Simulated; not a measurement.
# Yb4Cu4Li4, PBE +U: a self-consistent calculation at fixed positions

Program: an electronic-structure code (development build), plane waves with its own PAW datasets. The cell is a known structure type with other elements put in, at an estimated volume. It was generated, and needn't be a real material.

## Input

Lengths are in Å, energies in eV and positions fractional. Keys for the starting density, mixing and convergence are left out.

```yaml
crystal:
  lattice:
    - [4.16032401, 0.0, 0.0]
    - [0.0, 8.32064801, 0.0]
    - [0.0, 0.0, 6.71566939]
  atoms:
    - { symbol: Yb, position: [0.25, 0.125, 0.21441] }
    - { symbol: Yb, position: [0.25, 0.625, 0.21441] }
    - { symbol: Yb, position: [0.75, 0.375, 0.78559] }
    - { symbol: Yb, position: [0.75, 0.875, 0.78559] }
    - { symbol: Cu, position: [0.75, 0.125, 0.0] }
    - { symbol: Cu, position: [0.75, 0.625, 0.0] }
    - { symbol: Cu, position: [0.25, 0.375, 0.0] }
    - { symbol: Cu, position: [0.25, 0.875, 0.0] }
    - { symbol: Li, position: [0.25, 0.125, 0.63048] }
    - { symbol: Li, position: [0.25, 0.625, 0.63048] }
    - { symbol: Li, position: [0.75, 0.375, 0.36952] }
    - { symbol: Li, position: [0.75, 0.875, 0.36952] }
kpoints:
  mp_grid: { grid: [4, 2, 3], shift: [0.0, 0.5, 0.0] }
magnetization:
  spin_polarized: true
scf:
  occupations: { method: fermi_dirac }
hamiltonian:
  pseudopotentials: { kind: paw }
  xc: pbe
  hubbard:
    projectors: atomic
    sites:
      - { species: Cu, l: d, u_eff: 6.88 }
      - { species: Yb, l: f, u_eff: 2.21 }
basis:
  ecutwfc: 420
```

## Result

- Free energy: -82491.9204 eV per cell, -6874.3267 eV per atom (its zero depends on the PAW datasets)
- Energy extrapolated to zero smearing: -82491.7346 eV per cell
- Valence electrons: 184
- k-points at the start of the run: 6
- Spin: collinear, with every site's spin moment under 0.01 μB

Electrons near each atom are the smooth valence density's integral over a sphere (radii in Å: Yb 1.40, Cu 1.40, Li 1.40). The spheres may overlap, only waves up to 11 Å⁻¹ are summed, and the values aren't ionic charges.

| Atom | Electrons |
|---|---|
| Yb 1 | 22.37 |
| Yb 2 | 22.37 |
| Yb 3 | 22.37 |
| Yb 4 | 22.37 |
| Cu 5 | 18.77 |
| Cu 6 | 18.77 |
| Cu 7 | 18.77 |
| Cu 8 | 18.77 |
| Li 9 | 2.62 |
| Li 10 | 2.62 |
| Li 11 | 2.62 |
| Li 12 | 2.62 |

Long-wave Fourier components of the smooth valence density, as its integral over the cell times exp(-iG·r), in electrons:

| h k l | d, Å | Re | Im |
|---|---|---|---|
| 0 0 1 | 6.716 | 84.1 | 0.00 |
| 1 0 1 | 3.537 | -64.1 | 0.00 |
| 1 0 -1 | 3.537 | 64.1 | 0.00 |
| 0 2 1 | 3.537 | -64.1 | 0.00 |
| 0 2 -1 | 3.537 | 64.1 | 0.00 |
| 0 0 2 | 3.358 | -2.13 | 0.00 |
| 1 2 0 | 2.942 | -14.4 | 0.00 |
| 1 -2 0 | 2.942 | 14.4 | 0.00 |
| 1 2 1 | 2.695 | 46.1 | 0.00 |
| 1 2 -1 | 2.695 | 46.1 | 0.00 |
| 1 -2 1 | 2.695 | -46.1 | 0.00 |
| 1 -2 -1 | 2.695 | -46.1 | 0.00 |
| 1 0 2 | 2.613 | -32.8 | 0.00 |
| 1 0 -2 | 2.613 | 32.8 | 0.00 |

This state isn't known to be the ground state.
